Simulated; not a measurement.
# HfCs2N6, a composed functional: a self-consistent calculation at fixed positions

Program: an electronic-structure code (development build), plane waves with its own PAW datasets. The cell is a known structure type with other elements put in, then strained and with its atoms displaced. It was generated, and needn't be a real material.

## Input

Lengths are in Å, energies in eV and positions fractional. Keys for the starting density, mixing and convergence are left out.

```yaml
crystal:
  lattice:
    - [3.040314, 5.320174, 0.11519]
    - [-3.258918, 5.446385, 0.057962]
    - [0.044779, 0.078223, 4.848398]
  atoms:
    - { symbol: Hf, position: [0.995297, 0.999321, 0.992758] }
    - { symbol: Cs, position: [0.335806, 0.327603, 0.69095] }
    - { symbol: Cs, position: [0.669207, 0.670677, 0.301497] }
    - { symbol: "N", position: [0.163817, 0.67996, 0.19885] }
    - { symbol: "N", position: [0.159589, 0.161644, 0.191038] }
    - { symbol: "N", position: [0.684666, 0.165347, 0.198295] }
    - { symbol: "N", position: [0.843333, 0.319606, 0.801181] }
    - { symbol: "N", position: [0.322124, 0.836913, 0.793888] }
    - { symbol: "N", position: [0.840777, 0.842947, 0.801374] }
kpoints:
  mp_grid: { grid: [2, 2, 3], shift: [0, 0, 0] }
magnetization:
  spin_polarized: false
scf:
  occupations: { method: fermi_dirac }
hamiltonian:
  pseudopotentials: { kind: paw }
  xc:
    exchange: pbe
    correlation: pbe
    exx: { coeff: 0.4, omega: 0.214 }
basis:
  ecutwfc: 420
```

## Result

The hybrid ran on the mesh above. Its free energy and density were then corrected to a 4×3×4 mesh, by adding the change that a PBE run showed between the two meshes.

- Free energy: -29357.0313 eV per cell, -3261.8924 eV per atom (its zero depends on the PAW datasets)
- Valence electrons: 74
- k-points at the start of the run: 8
- Spin: not polarised

Electrons near each atom are the smooth valence density's integral over a sphere (radii in Å: Hf 1.40, Cs 1.40, N 1.02). The spheres may overlap, only waves up to 11 Å⁻¹ are summed, and the values aren't ionic charges.

| Atom | Electrons |
|---|---|
| Hf 1 | 25.55 |
| Cs 2 | 6.72 |
| Cs 3 | 6.72 |
| N 4 | 4.39 |
| N 5 | 4.39 |
| N 6 | 4.51 |
| N 7 | 4.42 |
| N 8 | 4.44 |
| N 9 | 4.48 |

Long-wave Fourier components of the smooth valence density, as its integral over the cell times exp(-iG·r), in electrons:

| h k l | d, Å | Re | Im |
|---|---|---|---|
| 0 1 0 | 5.532 | 22.2 | -0.04 |
| 1 1 0 | 5.378 | 22.0 | 0.67 |
| 1 0 0 | 5.338 | 22.0 | 0.76 |
| 0 0 1 | 4.846 | 26.3 | 1.05 |
| 1 1 1 | 3.660 | 21.4 | 1.20 |
| 1 0 1 | 3.648 | 23.7 | 1.57 |
| 0 1 -1 | 3.645 | 21.3 | -1.23 |
| 0 1 1 | 3.645 | 23.3 | 1.09 |
| 1 1 -1 | 3.543 | 22.8 | -0.33 |
| 1 0 -1 | 3.531 | 21.2 | -0.13 |
| 1 2 0 | 3.171 | 18.4 | 0.73 |
| 1 -1 0 | 3.147 | 18.2 | 0.66 |
| 2 1 0 | 3.062 | 17.7 | 1.09 |
| 0 2 0 | 2.766 | 4.59 | 0.24 |

This state isn't known to be the ground state.
